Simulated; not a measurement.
# LiBiF6, PBE: a self-consistent calculation at fixed positions

Program: an electronic-structure code (development build), plane waves with its own PAW datasets. The cell matches entry 1527496 of the Crystallography Open Database, at 0.998 times its volume per atom.

## Input

Lengths are in Å, energies in eV and positions fractional. Keys for the starting density, mixing and convergence are left out.

```yaml
crystal:
  lattice:
    - [5.177949, 0.0, 0.0]
    - [-2.588974, 4.484238, 0.0]
    - [0.0, -2.989488, 4.660584]
  atoms:
    - { symbol: Li, position: [0.5, 0.0, 0.5] }
    - { symbol: Bi, position: [0.0, 0.0, 0.0] }
    - { symbol: F, position: [0.399, 0.214, 0.24] }
    - { symbol: F, position: [0.026, 0.425, 0.24] }
    - { symbol: F, position: [0.815, 0.841, 0.24] }
    - { symbol: F, position: [0.601, 0.786, 0.76] }
    - { symbol: F, position: [0.974, 0.575, 0.76] }
    - { symbol: F, position: [0.185, 0.159, 0.76] }
kpoints:
  mp_grid: { grid: [4, 5, 4], shift: [0.5, 0.0, 0.5] }
magnetization:
  spin_polarized: false
scf:
  occupations: { method: fermi_dirac }
  lower_state_search: "off"
hamiltonian:
  pseudopotentials: { kind: paw }
  xc: pbe
basis:
  ecutwfc: 420
```

## Result

- Free energy: -17450.0455 eV per cell, -2181.2557 eV per atom (its zero depends on the PAW datasets)
- Energy extrapolated to zero smearing: -17450.0455 eV per cell
- Valence electrons: 60
- k-points at the start of the run: 40
- Spin: not polarised

Electrons near each atom are the smooth valence density's integral over a sphere (radii in Å: Li 1.40, Bi 1.40, F 0.96). The spheres may overlap, only waves up to 11 Å⁻¹ are summed, and the values aren't ionic charges.

| Atom | Electrons |
|---|---|
| Li 1 | 2.32 |
| Bi 2 | 14.21 |
| F 3 | 6.77 |
| F 4 | 6.77 |
| F 5 | 6.77 |
| F 6 | 6.77 |
| F 7 | 6.77 |
| F 8 | 6.77 |

Long-wave Fourier components of the smooth valence density, as its integral over the cell times exp(-iG·r), in electrons:

| h k l | d, Å | Re | Im |
|---|---|---|---|
| 0 0 1 | 4.661 | 11.0 | 0.00 |
| 0 1 -1 | 4.270 | 15.4 | 0.00 |
| 1 -1 0 | 4.270 | 15.4 | 0.00 |
| 1 0 0 | 4.270 | 15.4 | 0.00 |
| 0 1 0 | 3.775 | 9.79 | 0.00 |
| 1 0 -1 | 3.775 | 9.79 | 0.00 |
| 1 -1 1 | 3.775 | 9.79 | 0.00 |
| 0 1 -2 | 2.757 | 10.9 | 0.00 |
| 1 0 1 | 2.757 | 10.9 | 0.00 |
| 1 -1 -1 | 2.757 | 10.9 | 0.00 |
| 1 -2 1 | 2.589 | -4.92 | 0.00 |
| 1 1 -1 | 2.589 | -4.92 | 0.00 |
| 2 -1 0 | 2.589 | -4.92 | 0.00 |
| 0 1 1 | 2.373 | -1.36 | 0.00 |

This state isn't known to be the ground state.
